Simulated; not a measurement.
# Pt2CdSr2, HSE06: a self-consistent calculation at fixed positions

Program: an electronic-structure code (development build), plane waves with its own PAW datasets. The cell is strained, with displaced atoms. It was generated, and needn't be a real material.

## Input

Lengths are in Å, energies in eV and positions fractional. Keys for the starting density, mixing and convergence are left out.

```yaml
crystal:
  lattice:
    - [-2.28198, 2.885113, 4.701144]
    - [4.649596, 0.084941, -0.012372]
    - [2.392545, 2.910435, -4.662629]
  atoms:
    - { symbol: Pt, position: [0.763491, 0.506398, 0.748366] }
    - { symbol: Pt, position: [0.22262, 0.521992, 0.2218] }
    - { symbol: Cd, position: [0.992445, 0.976221, 0.04975] }
    - { symbol: Sr, position: [0.654591, 0.183729, 0.301561] }
    - { symbol: Sr, position: [0.28444, 0.75119, 0.714523] }
kpoints:
  mp_grid: { grid: [2, 3, 2], shift: [0, 0, 0] }
magnetization:
  spin_polarized: false
scf:
  occupations: { method: methfessel_paxton, width: 0.252 }
hamiltonian:
  pseudopotentials: { kind: paw }
  xc: hse06
basis:
  ecutwfc: 420
```

## Result

The hybrid ran on the mesh above. Its free energy and density were then corrected to a 4×4×4 mesh, by adding the change that a PBE run showed between the two meshes.

- Free energy: -40405.2107 eV per cell, -8081.0421 eV per atom (its zero depends on the PAW datasets)
- Valence electrons: 76
- k-points at the start of the run: 8
- Spin: not polarised

Electrons near each atom are the smooth valence density's integral over a sphere (radii in Å: Pt 1.40, Cd 1.40, Sr 1.40). The spheres may overlap, only waves up to 11 Å⁻¹ are summed, and the values aren't ionic charges.

| Atom | Electrons |
|---|---|
| Pt 1 | 16.99 |
| Pt 2 | 17.07 |
| Cd 3 | 18.97 |
| Sr 4 | 8.05 |
| Sr 5 | 8.08 |

Long-wave Fourier components of the smooth valence density, as its integral over the cell times exp(-iG·r), in electrons:

| h k l | d, Å | Re | Im |
|---|---|---|---|
| 1 0 0 | 4.953 | 15.2 | -0.08 |
| 0 0 1 | 4.895 | 14.7 | -4.82 |
| 1 0 -1 | 4.675 | 34.5 | 1.84 |
| 1 -1 -1 | 4.171 | -6.22 | 2.53 |
| 0 1 0 | 4.152 | -9.08 | 5.43 |
| 0 1 1 | 3.693 | 2.84 | -4.22 |
| 1 -1 0 | 3.560 | -0.43 | -1.98 |
| 1 1 0 | 2.903 | 17.9 | 5.42 |
| 1 0 1 | 2.896 | 1.01 | -5.04 |
| 1 -1 -2 | 2.892 | 18.1 | 7.14 |
| 2 -1 -1 | 2.850 | 13.4 | 4.19 |
| 0 1 -1 | 2.816 | 16.2 | 8.15 |
| 2 0 -1 | 2.760 | 21.7 | 8.07 |
| 1 0 -2 | 2.730 | 17.0 | 9.60 |

This state isn't known to be the ground state.
